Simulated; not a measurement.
# N2Nb2Cr2, a composed functional: a self-consistent calculation at fixed positions

Program: an electronic-structure code (development build), plane waves with its own PAW datasets. The cell matches entry 1528599 of the Crystallography Open Database, at 1.010 times its volume per atom.

## Input

Lengths are in Å, energies in eV and positions fractional. Keys for the starting density, mixing and convergence are left out.

```yaml
crystal:
  lattice:
    - [3.04665853, 0.0, 0.0]
    - [0.0, 3.04665853, 0.0]
    - [0.0, 0.0, 7.4145055]
  atoms:
    - { symbol: "N", position: [0.0, 0.5, 0.35] }
    - { symbol: "N", position: [0.5, 0.0, 0.65] }
    - { symbol: Nb, position: [0.0, 0.5, 0.669], spin: 1.0 }
    - { symbol: Nb, position: [0.5, 0.0, 0.331], spin: -1.0 }
    - { symbol: Cr, position: [0.0, 0.5, 0.088], spin: 3.0 }
    - { symbol: Cr, position: [0.5, 0.0, 0.912], spin: -3.0 }
kpoints:
  mp_grid: { grid: [6, 6, 3], shift: [0, 0, 0] }
magnetization:
  spin_polarized: true
scf:
  occupations: { method: methfessel_paxton, width: 0.2686 }
hamiltonian:
  pseudopotentials: { kind: paw }
  xc:
    exchange: pbe
    correlation: pbe
    exx: { coeff: 0.428, omega: 0.284 }
basis:
  ecutwfc: 420
```

## Result

- Free energy: -16635.5236 eV per cell, -2772.5873 eV per atom (its zero depends on the PAW datasets)
- Energy extrapolated to zero smearing: -16635.5241 eV per cell
- Valence electrons: 64
- k-points at the start of the run: 20
- Spin: collinear
- Total spin moment of the cell: about 0.0 μB

Electrons near each atom are the smooth valence density's integral over a sphere (radii in Å: N 1.02, Nb 1.40, Cr 1.40). The spheres may overlap, only waves up to 11 Å⁻¹ are summed, and the values aren't ionic charges. The spin moments are the program's own, from other spheres that don't overlap.

| Atom | Electrons | Spin moment, μB |
|---|---|---|
| N 1 | 5.19 | 0.01 |
| N 2 | 5.19 | -0.01 |
| Nb 3 | 11.65 | 0.51 |
| Nb 4 | 11.65 | -0.51 |
| Cr 5 | 13.86 | 2.33 |
| Cr 6 | 13.86 | -2.33 |

Long-wave Fourier components of the smooth valence density, as its integral over the cell times exp(-iG·r), in electrons:

| h k l | d, Å | Re | Im |
|---|---|---|---|
| 0 0 1 | 7.415 | 5.44 | 0.00 |
| 0 0 2 | 3.707 | -1.59 | 0.00 |
| 0 1 1 | 2.818 | 0.00 | 3.68 |
| 0 1 -1 | 2.818 | 0.00 | -3.68 |
| 1 0 1 | 2.818 | 0.00 | -3.68 |
| 1 0 -1 | 2.818 | 0.00 | 3.68 |
| 0 0 3 | 2.471 | 14.3 | 0.00 |
| 0 1 2 | 2.354 | 0.00 | 17.0 |
| 0 1 -2 | 2.354 | 0.00 | -17.0 |
| 1 0 2 | 2.354 | 0.00 | -17.0 |
| 1 0 -2 | 2.354 | 0.00 | 17.0 |
| 1 1 0 | 2.154 | -27.4 | 0.00 |
| 1 -1 0 | 2.154 | -27.4 | 0.00 |
| 1 1 1 | 2.069 | -5.11 | 0.00 |

This state isn't known to be the ground state.
